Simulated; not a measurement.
# Ca3H4Cu4, a composed functional: a self-consistent calculation at fixed positions

Program: an electronic-structure code (development build), plane waves with its own PAW datasets. The cell is a crystal's, with a point defect. It was generated, and needn't be a real material.

## Input

Lengths are in Å, energies in eV and positions fractional. Keys for the starting density, mixing and convergence are left out.

```yaml
crystal:
  lattice:
    - [7.177184, 0.073145, -0.203457]
    - [0.036573, 3.638814, 0.005068]
    - [3.407351, 0.045601, 6.39662]
  atoms:
    - { symbol: Ca, position: [0.432324, 0.502231, 0.143566] }
    - { symbol: Ca, position: [0.321816, 0.981313, 0.86128] }
    - { symbol: Ca, position: [0.820841, 0.992544, 0.854566] }
    - { symbol: H, position: [0.004038, 0.015045, 0.00167] }
    - { symbol: H, position: [0.491173, 0.999187, 0.000661] }
    - { symbol: H, position: [0.25035, 0.501146, 0.998091] }
    - { symbol: H, position: [0.751787, 0.498521, 0.000257] }
    - { symbol: Cu, position: [0.151567, 0.499796, 0.696207] }
    - { symbol: Cu, position: [0.64962, 0.507587, 0.688106] }
    - { symbol: Cu, position: [0.089603, 0.992386, 0.307366] }
    - { symbol: Cu, position: [0.597353, 0.001003, 0.303489] }
kpoints:
  mp_grid: { grid: [3, 5, 3], shift: [0.0, 0.0, 0.0] }
magnetization:
  spin_polarized: false
scf:
  occupations: { method: fermi_dirac }
  lower_state_search: "off"
hamiltonian:
  pseudopotentials: { kind: paw }
  xc: { exchange: { b88: 0.68, slater: 0.32 }, correlation: pbesol }
basis:
  ecutwfc: 420
```

## Result

- Free energy: -31880.9150 eV per cell, -2898.2650 eV per atom (its zero depends on the PAW datasets)
- Energy extrapolated to zero smearing: -31880.8504 eV per cell
- Valence electrons: 110
- k-points at the start of the run: 23
- Spin: not polarised

Electrons near each atom are the smooth valence density's integral over a sphere (radii in Å: Ca 1.40, H 0.66, Cu 1.40). The spheres may overlap, only waves up to 11 Å⁻¹ are summed, and the values aren't ionic charges.

| Atom | Electrons |
|---|---|
| Ca 1 | 8.84 |
| Ca 2 | 8.86 |
| Ca 3 | 8.76 |
| H 4 | 0.61 |
| H 5 | 0.73 |
| H 6 | 0.68 |
| H 7 | 0.67 |
| Cu 8 | 18.20 |
| Cu 9 | 18.27 |
| Cu 10 | 18.04 |
| Cu 11 | 18.11 |

Long-wave Fourier components of the smooth valence density, as its integral over the cell times exp(-iG·r), in electrons:

| h k l | d, Å | Re | Im |
|---|---|---|---|
| 0 0 1 | 6.491 | -4.83 | 6.39 |
| 1 0 0 | 6.429 | -7.51 | -2.99 |
| 1 0 1 | 6.130 | -6.61 | 2.65 |
| 1 0 -1 | 3.800 | -2.55 | -7.07 |
| 0 1 0 | 3.638 | 6.33 | 2.48 |
| 1 0 2 | 3.615 | -0.94 | 7.36 |
| 2 0 1 | 3.584 | -6.37 | -0.44 |
| 0 0 2 | 3.245 | -46.3 | 5.33 |
| 2 0 0 | 3.215 | -1.41 | -42.3 |
| 1 1 0 | 3.189 | 6.09 | 2.98 |
| 0 1 1 | 3.179 | 3.33 | -42.1 |
| 0 1 -1 | 3.169 | 4.82 | 42.3 |
| 1 1 1 | 3.155 | 5.79 | -3.57 |
| 1 -1 0 | 3.144 | 5.49 | 3.11 |

This state isn't known to be the ground state.
